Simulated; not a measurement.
# Ni5Sc2B2, PBE: a self-consistent calculation at fixed positions

Program: an electronic-structure code (development build), plane waves with its own PAW datasets. The cell is a crystal's, with a point defect. It was generated, and needn't be a real material.

## Input

Lengths are in Å, energies in eV and positions fractional. Keys for the starting density, mixing and convergence are left out.

```yaml
crystal:
  lattice:
    - [7.43583, -0.22705, 0.176214]
    - [-0.113525, 3.739999, -0.026246]
    - [0.088107, -0.026246, 3.888281]
  atoms:
    - { symbol: Ni, position: [0.99454, 0.486377, 0.517173] }
    - { symbol: Ni, position: [0.501556, 0.480259, 0.497554] }
    - { symbol: Ni, position: [0.256877, 0.013122, 0.467824] }
    - { symbol: Ni, position: [0.748616, 0.997445, 0.514324] }
    - { symbol: Ni, position: [0.743124, 0.541922, 0.984503] }
    - { symbol: Sc, position: [0.001389, 0.005443, 0.963574] }
    - { symbol: Sc, position: [0.483973, 0.022757, 0.974239] }
    - { symbol: B, position: [0.265633, 0.576499, 0.471323] }
    - { symbol: B, position: [0.749939, 0.482365, 0.516686] }
kpoints:
  mp_grid: { grid: [3, 5, 5], shift: [0.0, 0.5, 0.0] }
magnetization:
  spin_polarized: false
scf:
  occupations: { method: fermi_dirac }
  lower_state_search: "off"
hamiltonian:
  pseudopotentials: { kind: paw }
  xc: pbe
basis:
  ecutwfc: 420
```

## Result

- Free energy: -33783.5778 eV per cell, -3753.7309 eV per atom (its zero depends on the PAW datasets)
- Energy extrapolated to zero smearing: -33783.4824 eV per cell
- Valence electrons: 118
- k-points at the start of the run: 38
- Spin: not polarised

Electrons near each atom are the smooth valence density's integral over a sphere (radii in Å: Ni 1.38, Sc 1.40, B 1.15). The spheres may overlap, only waves up to 11 Å⁻¹ are summed, and the values aren't ionic charges.

| Atom | Electrons |
|---|---|
| Ni 1 | 18.28 |
| Ni 2 | 18.47 |
| Ni 3 | 18.44 |
| Ni 4 | 18.41 |
| Ni 5 | 18.27 |
| Sc 6 | 9.69 |
| Sc 7 | 9.75 |
| B 8 | 3.63 |
| B 9 | 3.99 |

Long-wave Fourier components of the smooth valence density, as its integral over the cell times exp(-iG·r), in electrons:

| h k l | d, Å | Re | Im |
|---|---|---|---|
| 1 0 0 | 7.420 | -1.85 | 16.8 |
| 0 0 1 | 3.885 | -33.8 | 4.06 |
| 0 1 0 | 3.735 | -2.95 | -0.87 |
| 2 0 0 | 3.710 | -3.73 | 2.22 |
| 1 0 1 | 3.508 | -5.79 | 15.2 |
| 1 -1 0 | 3.420 | 4.26 | -16.5 |
| 1 0 -1 | 3.379 | 6.30 | 10.3 |
| 1 1 0 | 3.258 | -4.12 | -14.0 |
| 2 0 1 | 2.747 | 0.61 | 1.86 |
| 2 -1 0 | 2.715 | -25.9 | 8.84 |
| 0 1 -1 | 2.708 | 1.21 | 7.05 |
| 0 1 1 | 2.677 | 0.79 | 3.87 |
| 2 0 -1 | 2.624 | -0.02 | -5.36 |
| 1 -1 1 | 2.608 | 1.79 | -13.0 |

This state isn't known to be the ground state.
